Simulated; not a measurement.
# Br2B6Ge4, a composed functional: a self-consistent calculation at fixed positions

Program: an electronic-structure code (development build), plane waves with its own PAW datasets. The cell is a known structure type with other elements put in, then strained and with its atoms displaced. It was generated, and needn't be a real material.

## Input

Lengths are in Å, energies in eV and positions fractional. Keys for the starting density, mixing and convergence are left out.

```yaml
crystal:
  lattice:
    - [3.603973, 0.017928, -0.008461]
    - [-1.786461, 3.116225, 0.009463]
    - [-0.033469, 0.023899, 14.340135]
  atoms:
    - { symbol: Br, position: [0.983417, 0.989289, 0.504674] }
    - { symbol: Br, position: [0.993774, 0.001197, 0.99991] }
    - { symbol: B, position: [0.667944, 0.826661, 0.251703] }
    - { symbol: B, position: [0.821408, 0.654801, 0.74857] }
    - { symbol: B, position: [0.18407, 0.860215, 0.249329] }
    - { symbol: B, position: [0.318459, 0.165498, 0.7495] }
    - { symbol: B, position: [0.153979, 0.329918, 0.251009] }
    - { symbol: B, position: [0.827028, 0.156495, 0.750486] }
    - { symbol: Ge, position: [0.657131, 0.323277, 0.370088] }
    - { symbol: Ge, position: [0.323981, 0.67091, 0.870115] }
    - { symbol: Ge, position: [0.655113, 0.332446, 0.124783] }
    - { symbol: Ge, position: [0.330794, 0.663443, 0.62772] }
kpoints:
  mp_grid: { grid: [6, 6, 2], shift: [0.5, 0.0, 0.5] }
magnetization:
  spin_polarized: false
scf:
  occupations: { method: fermi_dirac, width: 0.0304 }
  lower_state_search: "off"
hamiltonian:
  pseudopotentials: { kind: paw }
  xc: { exchange: { rpbe: 0.12, b88: 0.88 }, correlation: pbe }
basis:
  ecutwfc: 420
```

## Result

- Free energy: -23739.6471 eV per cell, -1978.3039 eV per atom (its zero depends on the PAW datasets)
- Energy extrapolated to zero smearing: -23739.6425 eV per cell
- Valence electrons: 88
- k-points at the start of the run: 36
- Spin: not polarised

Electrons near each atom are the smooth valence density's integral over a sphere (radii in Å: Br 1.40, B 1.15, Ge 1.40). The spheres may overlap, only waves up to 11 Å⁻¹ are summed, and the values aren't ionic charges.

| Atom | Electrons |
|---|---|
| Br 1 | 6.16 |
| Br 2 | 6.16 |
| B 3 | 3.14 |
| B 4 | 3.16 |
| B 5 | 3.15 |
| B 6 | 3.15 |
| B 7 | 3.16 |
| B 8 | 3.17 |
| Ge 9 | 12.83 |
| Ge 10 | 12.83 |
| Ge 11 | 12.79 |
| Ge 12 | 12.85 |

Long-wave Fourier components of the smooth valence density, as its integral over the cell times exp(-iG·r), in electrons:

| h k l | d, Å | Re | Im |
|---|---|---|---|
| 0 0 1 | 14.340 | 0.12 | 0.38 |
| 0 0 2 | 7.170 | -5.69 | -0.36 |
| 0 0 3 | 4.780 | 0.60 | -0.03 |
| 0 0 4 | 3.585 | -24.3 | -2.35 |
| 1 0 0 | 3.135 | -12.6 | -0.60 |
| 0 1 0 | 3.125 | -11.3 | -0.25 |
| 1 -1 0 | 3.109 | -12.0 | -0.41 |
| 1 0 -1 | 3.065 | -21.5 | -1.41 |
| 1 0 1 | 3.062 | 21.7 | 1.17 |
| 0 1 1 | 3.055 | -22.4 | -0.72 |
| 0 1 -1 | 3.051 | 22.1 | 0.39 |
| 1 -1 -1 | 3.042 | 21.7 | -0.02 |
| 1 -1 1 | 3.034 | -22.0 | -1.56 |
| 1 0 -2 | 2.875 | 4.61 | 0.41 |

This state isn't known to be the ground state.
